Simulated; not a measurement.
# Sc5Pd3Si6, PBE: a self-consistent calculation at fixed positions

Program: an electronic-structure code (development build), plane waves with its own PAW datasets. The cell is a crystal's, with a point defect. It was generated, and needn't be a real material.

## Input

Lengths are in Å, energies in eV and positions fractional. Keys for the starting density, mixing and convergence are left out.

```yaml
crystal:
  lattice:
    - [-1.991155, 4.513094, 6.398546]
    - [3.821783, 0.010574, -0.056114]
    - [2.01631, 4.528954, -6.402346]
  atoms:
    - { symbol: Sc, position: [0.994202, 0.989947, 0.004041] }
    - { symbol: Sc, position: [0.273925, 0.278176, 0.734685] }
    - { symbol: Sc, position: [0.735513, 0.7138, 0.267128] }
    - { symbol: Sc, position: [0.67098, 0.508607, 0.678078] }
    - { symbol: Sc, position: [0.335742, 0.497033, 0.327277] }
    - { symbol: Pd, position: [0.440799, 0.171602, 0.101492] }
    - { symbol: Pd, position: [0.903565, 0.162738, 0.570694] }
    - { symbol: Pd, position: [0.568444, 0.828074, 0.902236] }
    - { symbol: Si, position: [0.720714, 0.340191, 0.022131] }
    - { symbol: Si, position: [0.977982, 0.361799, 0.266587] }
    - { symbol: Si, position: [0.268007, 0.627046, 0.978493] }
    - { symbol: Si, position: [0.024279, 0.630107, 0.728044] }
    - { symbol: Si, position: [0.419751, 0.920238, 0.592194] }
    - { symbol: Si, position: [0.591967, 0.101343, 0.411847] }
kpoints:
  mp_grid: { grid: [3, 5, 3], shift: [0.0, 0.0, 0.0] }
magnetization:
  spin_polarized: false
scf:
  occupations: { method: fermi_dirac }
  lower_state_search: "off"
hamiltonian:
  pseudopotentials: { kind: paw }
  xc: pbe
basis:
  ecutwfc: 420
```

## Result

- Free energy: -35422.0352 eV per cell, -2530.1454 eV per atom (its zero depends on the PAW datasets)
- Energy extrapolated to zero smearing: -35421.9545 eV per cell
- Valence electrons: 133
- k-points at the start of the run: 23
- Spin: not polarised

Electrons near each atom are the smooth valence density's integral over a sphere (radii in Å: Sc 1.40, Pd 1.40, Si 1.40). The spheres may overlap, only waves up to 11 Å⁻¹ are summed, and the values aren't ionic charges.

| Atom | Electrons |
|---|---|
| Sc 1 | 9.54 |
| Sc 2 | 9.88 |
| Sc 3 | 9.91 |
| Sc 4 | 9.88 |
| Sc 5 | 9.80 |
| Pd 6 | 17.86 |
| Pd 7 | 17.76 |
| Pd 8 | 17.90 |
| Si 9 | 4.18 |
| Si 10 | 3.55 |
| Si 11 | 4.00 |
| Si 12 | 3.98 |
| Si 13 | 3.93 |
| Si 14 | 4.13 |

Long-wave Fourier components of the smooth valence density, as its integral over the cell times exp(-iG·r), in electrons:

| h k l | d, Å | Re | Im |
|---|---|---|---|
| 0 0 1 | 7.376 | 11.0 | 6.79 |
| 1 0 0 | 7.371 | -19.3 | 11.1 |
| 1 0 -1 | 6.370 | -15.5 | -12.9 |
| 1 0 1 | 4.521 | -22.4 | -1.59 |
| 1 0 -2 | 3.845 | 4.83 | 14.1 |
| 2 0 -1 | 3.843 | 4.82 | -13.2 |
| 1 -1 -1 | 3.689 | 11.4 | -11.7 |
| 0 0 2 | 3.688 | 2.30 | -10.7 |
| 2 0 0 | 3.686 | 10.3 | 12.7 |
| 0 1 0 | 3.630 | 7.46 | -11.1 |
| 0 1 1 | 3.526 | 14.9 | 13.2 |
| 1 -1 0 | 3.512 | 18.0 | 12.1 |
| 2 0 -2 | 3.185 | 8.28 | 11.0 |
| 1 -1 -2 | 3.121 | 10.6 | 7.56 |

This state isn't known to be the ground state.
